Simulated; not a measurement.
# Al4Au4, LDA: a self-consistent calculation at fixed positions

Program: an electronic-structure code (development build), plane waves with its own PAW datasets. The cell is strained, with displaced atoms. It was generated, and needn't be a real material.

## Input

Lengths are in Å, energies in eV and positions fractional. Keys for the starting density, mixing and convergence are left out.

```yaml
crystal:
  lattice:
    - [6.203008, 0.169541, 0.043907]
    - [0.08818, 3.276658, -0.023099]
    - [-0.292494, -0.053008, 6.221362]
  atoms:
    - { symbol: Al, position: [0.312616, 0.271121, 0.924445] }
    - { symbol: Al, position: [0.662876, 0.703791, 0.073972] }
    - { symbol: Au, position: [0.486753, 0.330798, 0.329541] }
    - { symbol: Au, position: [0.519292, 0.773648, 0.682708] }
    - { symbol: Au, position: [0.006065, 0.263258, 0.175493] }
    - { symbol: Au, position: [0.974462, 0.768269, 0.811063] }
    - { symbol: Al, position: [0.835834, 0.244738, 0.553737] }
    - { symbol: Al, position: [0.182731, 0.74117, 0.446038] }
kpoints:
  mp_grid: { grid: [3, 6, 3], shift: [0.5, 0.0, 0.0] }
magnetization:
  spin_polarized: false
scf:
  occupations: { method: gaussian, width: 0.032 }
  lower_state_search: "off"
hamiltonian:
  pseudopotentials: { kind: paw }
  xc: lda
basis:
  ecutwfc: 420
```

## Result

- Free energy: -53514.0695 eV per cell, -6689.2587 eV per atom (its zero depends on the PAW datasets)
- Energy extrapolated to zero smearing: -53514.0691 eV per cell
- Valence electrons: 88
- k-points at the start of the run: 28
- Spin: not polarised

Electrons near each atom are the smooth valence density's integral over a sphere (radii in Å: Al 1.40, Au 1.40). The spheres may overlap, only waves up to 11 Å⁻¹ are summed, and the values aren't ionic charges.

| Atom | Electrons |
|---|---|
| Al 1 | 2.32 |
| Al 2 | 2.44 |
| Au 3 | 18.25 |
| Au 4 | 18.20 |
| Au 5 | 18.15 |
| Au 6 | 18.21 |
| Al 7 | 2.58 |
| Al 8 | 2.53 |

Long-wave Fourier components of the smooth valence density, as its integral over the cell times exp(-iG·r), in electrons:

| h k l | d, Å | Re | Im |
|---|---|---|---|
| 0 0 1 | 6.223 | -1.29 | 1.18 |
| 1 0 0 | 6.192 | -0.01 | 2.42 |
| 1 0 -1 | 4.478 | 28.5 | 0.47 |
| 1 0 1 | 4.305 | 17.8 | 0.49 |
| 0 1 0 | 3.273 | -4.21 | 1.40 |
| 0 0 2 | 3.111 | -28.9 | -0.23 |
| 2 0 0 | 3.096 | 45.6 | 1.97 |
| 1 1 0 | 2.960 | -0.05 | -0.69 |
| 0 1 -1 | 2.914 | 40.8 | -9.34 |
| 0 1 1 | 2.879 | -36.7 | 7.72 |
| 1 -1 0 | 2.832 | 8.40 | 2.37 |
| 1 0 -2 | 2.825 | -2.21 | 0.96 |
| 2 0 -1 | 2.816 | -0.26 | 0.90 |
| 1 0 2 | 2.737 | -0.14 | -3.72 |

This state isn't known to be the ground state.
